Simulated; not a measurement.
# Se4Cr2Ag2, PBE: a self-consistent calculation at fixed positions

Program: an electronic-structure code (development build), plane waves with its own PAW datasets. The cell is strained, with displaced atoms. It was generated, and needn't be a real material.

## Input

Lengths are in Å, energies in eV and positions fractional. Keys for the starting density, mixing and convergence are left out.

```yaml
crystal:
  lattice:
    - [5.475592, 3.174571, -0.042249]
    - [-1.805313, 3.14013, -0.074437]
    - [-1.784413, 0.89406, 6.964526]
  atoms:
    - { symbol: Se, position: [0.053817, 0.743725, 0.404495] }
    - { symbol: Se, position: [0.5165, 0.252336, 0.399569] }
    - { symbol: Cr, position: [0.326416, 0.812229, 0.164586] }
    - { symbol: Cr, position: [0.891224, 0.410341, 0.15879] }
    - { symbol: Ag, position: [0.149377, 0.542154, 0.846559] }
    - { symbol: Ag, position: [0.700577, 0.061444, 0.837852] }
    - { symbol: Se, position: [0.975316, 0.988461, 0.0552] }
    - { symbol: Se, position: [0.493134, 0.42754, 0.007809] }
kpoints:
  mp_grid: { grid: [3, 5, 3], shift: [0.5, 0.0, 0.0] }
magnetization:
  spin_polarized: false
scf:
  occupations: { method: fermi_dirac }
  lower_state_search: "off"
hamiltonian:
  pseudopotentials: { kind: paw }
  xc: pbe
basis:
  ecutwfc: 420
```

## Result

- Free energy: -43806.7609 eV per cell, -5475.8451 eV per atom (its zero depends on the PAW datasets)
- Energy extrapolated to zero smearing: -43806.6364 eV per cell
- Valence electrons: 130
- k-points at the start of the run: 23
- Spin: not polarised

Electrons near each atom are the smooth valence density's integral over a sphere (radii in Å: Se 1.40, Cr 1.40, Ag 1.40). The spheres may overlap, only waves up to 11 Å⁻¹ are summed, and the values aren't ionic charges.

| Atom | Electrons |
|---|---|
| Se 1 | 15.02 |
| Se 2 | 14.87 |
| Cr 3 | 13.66 |
| Cr 4 | 14.37 |
| Ag 5 | 18.20 |
| Ag 6 | 18.35 |
| Se 7 | 16.62 |
| Se 8 | 15.51 |

Long-wave Fourier components of the smooth valence density, as its integral over the cell times exp(-iG·r), in electrons:

| h k l | d, Å | Re | Im |
|---|---|---|---|
| 0 0 1 | 6.990 | 37.0 | -15.4 |
| 1 0 0 | 6.246 | 7.89 | -2.43 |
| 1 0 -1 | 5.085 | 10.7 | 5.91 |
| 1 0 1 | 4.322 | -1.55 | 0.66 |
| 0 1 0 | 3.539 | -4.89 | -1.97 |
| 0 0 2 | 3.495 | 8.72 | 20.6 |
| 0 1 1 | 3.470 | 2.08 | -2.61 |
| 1 0 -2 | 3.285 | -4.36 | 5.75 |
| 1 1 0 | 3.131 | 24.8 | 38.0 |
| 2 0 0 | 3.123 | 23.2 | -7.33 |
| 1 -1 -1 | 3.090 | 31.9 | 23.8 |
| 2 0 -1 | 3.041 | -31.0 | 34.0 |
| 1 -1 0 | 3.030 | -21.0 | -7.06 |
| 1 1 1 | 2.979 | -5.46 | -17.0 |

This state isn't known to be the ground state.
